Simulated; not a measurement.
# LuS2K, r2SCAN: a self-consistent calculation at fixed positions

Program: an electronic-structure code (development build), plane waves with its own PAW datasets. The cell is a known structure type with other elements put in, at an estimated volume, with no exact symmetry. It was generated, and needn't be a real material.

## Input

Lengths are in Å, energies in eV and positions fractional. Keys for the starting density, mixing and convergence are left out.

```yaml
crystal:
  lattice:
    - [1.87507725, 3.32732782, 0.00668997]
    - [-1.98544023, 3.3910461, 0.01768085]
    - [0.01582302, -2.21261806, 7.62598576]
  atoms:
    - { symbol: Lu, position: [0.507343, 0.508791, 0.482764] }
    - { symbol: S, position: [0.278708, 0.188204, 0.710007] }
    - { symbol: S, position: [0.800034, 0.766143, 0.314617] }
    - { symbol: K, position: [0.024671, 0.939962, 0.989719] }
kpoints:
  mp_grid: { grid: [6, 5, 3], shift: [0.0, 0.0, 0.0] }
magnetization:
  spin_polarized: false
scf:
  occupations: { method: fermi_dirac, width: 0.0434 }
  lower_state_search: "off"
hamiltonian:
  pseudopotentials: { kind: paw }
  xc: r2scan
basis:
  ecutwfc: 500
```

## Result

- Free energy: -18105.9593 eV per cell, -4526.4898 eV per atom (its zero depends on the PAW datasets)
- Energy extrapolated to zero smearing: -18105.9593 eV per cell
- Valence electrons: 46
- k-points at the start of the run: 46
- Spin: not polarised

Electrons near each atom are the smooth valence density's integral over a sphere (radii in Å: Lu 1.40, S 1.32, K 1.40). The spheres may overlap, only waves up to 11 Å⁻¹ are summed, and the values aren't ionic charges.

| Atom | Electrons |
|---|---|
| Lu 1 | 22.88 |
| S 2 | 5.38 |
| S 3 | 5.54 |
| K 4 | 7.86 |

Long-wave Fourier components of the smooth valence density, as its integral over the cell times exp(-iG·r), in electrons:

| h k l | d, Å | Re | Im |
|---|---|---|---|
| 0 0 1 | 7.634 | -18.6 | -1.63 |
| 0 0 2 | 3.817 | 18.9 | 5.85 |
| 0 1 0 | 3.362 | -11.5 | 3.31 |
| 1 1 -1 | 3.319 | -12.2 | 4.62 |
| 1 0 0 | 3.265 | -12.1 | -0.11 |
| 0 1 -1 | 3.247 | 16.8 | -2.62 |
| 1 1 0 | 3.228 | 17.3 | -0.02 |
| 1 0 -1 | 3.171 | 17.0 | -2.90 |
| 0 1 1 | 2.930 | 25.8 | 3.28 |
| 1 1 -2 | 2.888 | 25.6 | -4.53 |
| 1 0 1 | 2.857 | 25.8 | -0.90 |
| 1 1 1 | 2.717 | -9.15 | 0.71 |
| 0 1 -2 | 2.716 | -9.41 | 6.03 |
| 1 0 -2 | 2.679 | -8.75 | 2.67 |

This state isn't known to be the ground state.
